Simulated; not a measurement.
# Ba2WNiO6, RPBE +U: a self-consistent calculation at fixed positions

Program: an electronic-structure code (development build), plane waves with its own PAW datasets. The cell matches entry 1541639 of the Crystallography Open Database, at 0.980 times its volume per atom.

## Input

Lengths are in Å, energies in eV and positions fractional. Keys for the starting density, mixing and convergence are left out.

```yaml
crystal:
  lattice:
    - [0.0, 4.004858, 4.004858]
    - [4.004858, 0.0, 4.004858]
    - [4.004858, 4.004858, 0.0]
  atoms:
    - { symbol: Ba, position: [0.25, 0.25, 0.25] }
    - { symbol: Ba, position: [0.75, 0.75, 0.75] }
    - { symbol: W, position: [0.0, 0.0, 0.0], spin: 1.0 }
    - { symbol: Ni, position: [0.5, 0.5, 0.5], spin: -2.0 }
    - { symbol: O, position: [0.753, 0.247, 0.247] }
    - { symbol: O, position: [0.247, 0.753, 0.247] }
    - { symbol: O, position: [0.247, 0.753, 0.753] }
    - { symbol: O, position: [0.753, 0.247, 0.753] }
    - { symbol: O, position: [0.247, 0.247, 0.753] }
    - { symbol: O, position: [0.753, 0.753, 0.247] }
kpoints:
  mp_grid: { grid: [4, 4, 4], shift: [0.0, 0.0, 0.0] }
magnetization:
  spin_polarized: true
scf:
  occupations: { method: gaussian, width: 0.024 }
hamiltonian:
  pseudopotentials: { kind: paw }
  xc: rpbe
  hubbard:
    projectors: all-electron-ortho-atomic
    sites:
      - { species: Ni, l: d, u_eff: 5.4 }
      - { species: W, l: d, u_eff: 3.01 }
    double_counting: amf
basis:
  ecutwfc: 420
```

## Result

- Free energy: -31585.2904 eV per cell, -3158.5290 eV per atom (its zero depends on the PAW datasets)
- Energy extrapolated to zero smearing: -31585.2904 eV per cell
- Valence electrons: 88
- k-points at the start of the run: 36 (the crystal's symmetry wasn't imposed)
- Spin: collinear
- Total spin moment of the cell: about 0.0 μB

Electrons near each atom are the smooth valence density's integral over a sphere (radii in Å: Ba 1.40, W 1.40, Ni 1.38, O 0.95). The spheres may overlap, only waves up to 11 Å⁻¹ are summed, and the values aren't ionic charges. The spin moments are the program's own, from other spheres that don't overlap.

| Atom | Electrons | Spin moment, μB |
|---|---|---|
| Ba 1 | 7.42 | 0.00 |
| Ba 2 | 7.42 | 0.00 |
| W 3 | 13.04 | 0.00 |
| Ni 4 | 17.77 | 0.00 |
| O 5 | 5.74 | -0.01 |
| O 6 | 5.74 | 0.03 |
| O 7 | 5.74 | -0.01 |
| O 8 | 5.74 | 0.03 |
| O 9 | 5.74 | -0.01 |
| O 10 | 5.74 | -0.01 |

Long-wave Fourier components of the smooth valence density, as its integral over the cell times exp(-iG·r), in electrons:

| h k l | d, Å | Re | Im |
|---|---|---|---|
| 0 0 1 | 4.624 | -4.85 | 0.00 |
| 0 1 0 | 4.624 | -4.85 | 0.00 |
| 1 0 0 | 4.624 | -4.85 | 0.00 |
| 1 1 1 | 4.624 | -4.85 | 0.00 |
| 0 1 1 | 4.005 | 24.0 | 0.00 |
| 1 0 1 | 4.005 | 24.0 | 0.00 |
| 1 1 0 | 4.005 | 24.0 | 0.00 |
| 0 1 -1 | 2.832 | 17.2 | 0.00 |
| 1 0 -1 | 2.832 | 17.1 | 0.00 |
| 1 1 2 | 2.832 | 17.2 | 0.00 |
| 1 2 1 | 2.832 | 17.1 | 0.00 |
| 1 -1 0 | 2.832 | 17.2 | 0.00 |
| 2 1 1 | 2.832 | 17.2 | 0.00 |
| 0 1 2 | 2.415 | -6.71 | 0.00 |

This state isn't known to be the ground state.
